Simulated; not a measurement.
# Zn2W2O8, PBE: a self-consistent calculation at fixed positions

Program: an electronic-structure code (development build), plane waves with its own PAW datasets. The cell is strained, with displaced atoms. It was generated, and needn't be a real material.

## Input

Lengths are in Å, energies in eV and positions fractional. Keys for the starting density, mixing and convergence are left out.

```yaml
crystal:
  lattice:
    - [4.66808725, -0.08275325, -0.0176648]
    - [-0.10086748, 5.63383632, -0.0944203]
    - [-0.07264442, -0.08036134, 4.84823704]
  atoms:
    - { symbol: Zn, position: [0.48396724, 0.69434294, 0.25452799] }
    - { symbol: Zn, position: [0.49470483, 0.31130194, 0.76262066] }
    - { symbol: W, position: [0.98621995, 0.18387829, 0.2336454], spin: 1.0 }
    - { symbol: W, position: [0.99278571, 0.83717426, 0.74789437], spin: 1.0 }
    - { symbol: O, position: [0.25391989, 0.37316694, 0.37964966] }
    - { symbol: O, position: [0.7643393, 0.36774416, 0.0998926] }
    - { symbol: O, position: [0.77123949, 0.64605795, 0.58448714] }
    - { symbol: O, position: [0.23467654, 0.63791905, 0.89571903] }
    - { symbol: O, position: [0.1957607, 0.88815183, 0.46344185] }
    - { symbol: O, position: [0.80833894, 0.88725333, 0.02081846] }
    - { symbol: O, position: [0.81318366, 0.10450945, 0.53277239] }
    - { symbol: O, position: [0.22306543, 0.09932459, 0.97821875] }
kpoints:
  mp_grid: { grid: [4, 3, 4], shift: [0.5, 0.0, 0.5] }
magnetization:
  spin_polarized: true
scf:
  occupations: { method: fermi_dirac }
hamiltonian:
  pseudopotentials: { kind: paw }
  xc: pbe
basis:
  ecutwfc: 420
```

## Result

- Free energy: -31943.9210 eV per cell, -2661.9934 eV per atom (its zero depends on the PAW datasets)
- Energy extrapolated to zero smearing: -31943.9210 eV per cell
- Valence electrons: 100
- k-points at the start of the run: 24
- Spin: collinear, with every site's spin moment under 0.01 μB

Electrons near each atom are the smooth valence density's integral over a sphere (radii in Å: Zn 1.40, W 1.40, O 0.95). The spheres may overlap, only waves up to 11 Å⁻¹ are summed, and the values aren't ionic charges.

| Atom | Electrons |
|---|---|
| Zn 1 | 11.31 |
| Zn 2 | 11.18 |
| W 3 | 15.23 |
| W 4 | 15.78 |
| O 5 | 5.85 |
| O 6 | 6.00 |
| O 7 | 5.98 |
| O 8 | 5.82 |
| O 9 | 5.98 |
| O 10 | 6.15 |
| O 11 | 5.96 |
| O 12 | 5.99 |

Long-wave Fourier components of the smooth valence density, as its integral over the cell times exp(-iG·r), in electrons:

| h k l | d, Å | Re | Im |
|---|---|---|---|
| 0 1 0 | 5.629 | 5.48 | 0.69 |
| 0 0 1 | 4.846 | 1.61 | -0.90 |
| 1 0 0 | 4.665 | 8.65 | -0.61 |
| 0 1 -1 | 3.735 | 5.26 | -4.06 |
| 1 -1 0 | 3.657 | 17.5 | 0.22 |
| 0 1 1 | 3.613 | -4.68 | -0.86 |
| 1 1 0 | 3.530 | 18.8 | 1.51 |
| 1 0 -1 | 3.394 | 0.62 | -1.06 |
| 1 0 1 | 3.328 | -1.34 | -0.26 |
| 1 -1 1 | 2.928 | 26.6 | 1.43 |
| 1 -1 -1 | 2.910 | -27.9 | -3.07 |
| 1 1 -1 | 2.903 | 27.5 | 0.42 |
| 0 2 0 | 2.814 | -18.2 | 1.87 |
| 1 1 1 | 2.805 | -27.0 | -0.74 |

This state isn't known to be the ground state.
